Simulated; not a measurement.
# HoTe, PBE: a self-consistent calculation at fixed positions

Program: an electronic-structure code (development build), plane waves with its own PAW datasets. The cell is strained, with displaced atoms. It was generated, and needn't be a real material.

## Input

Lengths are in Å, energies in eV and positions fractional. Keys for the starting density, mixing and convergence are left out.

```yaml
crystal:
  lattice:
    - [0.045588, 2.837955, 3.02544]
    - [3.0441, -0.017185, 3.088214]
    - [3.083936, 2.940564, -0.057021]
  atoms:
    - { symbol: Ho, position: [0.033926, 0.965269, 0.026607] }
    - { symbol: Te, position: [0.536555, 0.455445, 0.504657] }
kpoints:
  mp_grid: { grid: [5, 5, 5], shift: [0.5, 0.0, 0.5] }
magnetization:
  spin_polarized: false
scf:
  occupations: { method: fermi_dirac }
  lower_state_search: "off"
hamiltonian:
  pseudopotentials: { kind: paw }
  xc: pbe
basis:
  ecutwfc: 420
```

## Result

- Free energy: -18299.8951 eV per cell, -9149.9476 eV per atom (its zero depends on the PAW datasets)
- Energy extrapolated to zero smearing: -18299.5583 eV per cell
- Valence electrons: 37
- k-points at the start of the run: 63
- Spin: not polarised

Electrons near each atom are the smooth valence density's integral over a sphere (radii in Å: Ho 1.40, Te 1.40). The spheres may overlap, only waves up to 11 Å⁻¹ are summed, and the values aren't ionic charges.

| Atom | Electrons |
|---|---|
| Ho 1 | 19.06 |
| Te 2 | 14.36 |

Long-wave Fourier components of the smooth valence density, as its integral over the cell times exp(-iG·r), in electrons:

| h k l | d, Å | Re | Im |
|---|---|---|---|
| 0 0 1 | 3.548 | 4.07 | -2.20 |
| 0 1 0 | 3.483 | 4.34 | 0.29 |
| 1 1 1 | 3.458 | 4.08 | -2.63 |
| 1 0 0 | 3.386 | 4.21 | -0.73 |
| 1 1 0 | 3.083 | 23.5 | 0.56 |
| 0 1 1 | 3.040 | 23.0 | 3.07 |
| 1 0 1 | 2.895 | 21.1 | -7.24 |
| 1 2 1 | 2.168 | 16.7 | 2.55 |
| 1 0 -1 | 2.162 | 16.8 | -1.79 |
| 0 1 -1 | 2.154 | 15.8 | 5.86 |
| 1 1 2 | 2.127 | 16.0 | -3.33 |
| 2 1 1 | 2.070 | 15.3 | -4.90 |
| 1 -1 0 | 2.067 | 14.3 | -7.13 |
| 1 1 -1 | 1.871 | 3.20 | 1.08 |

This state isn't known to be the ground state.
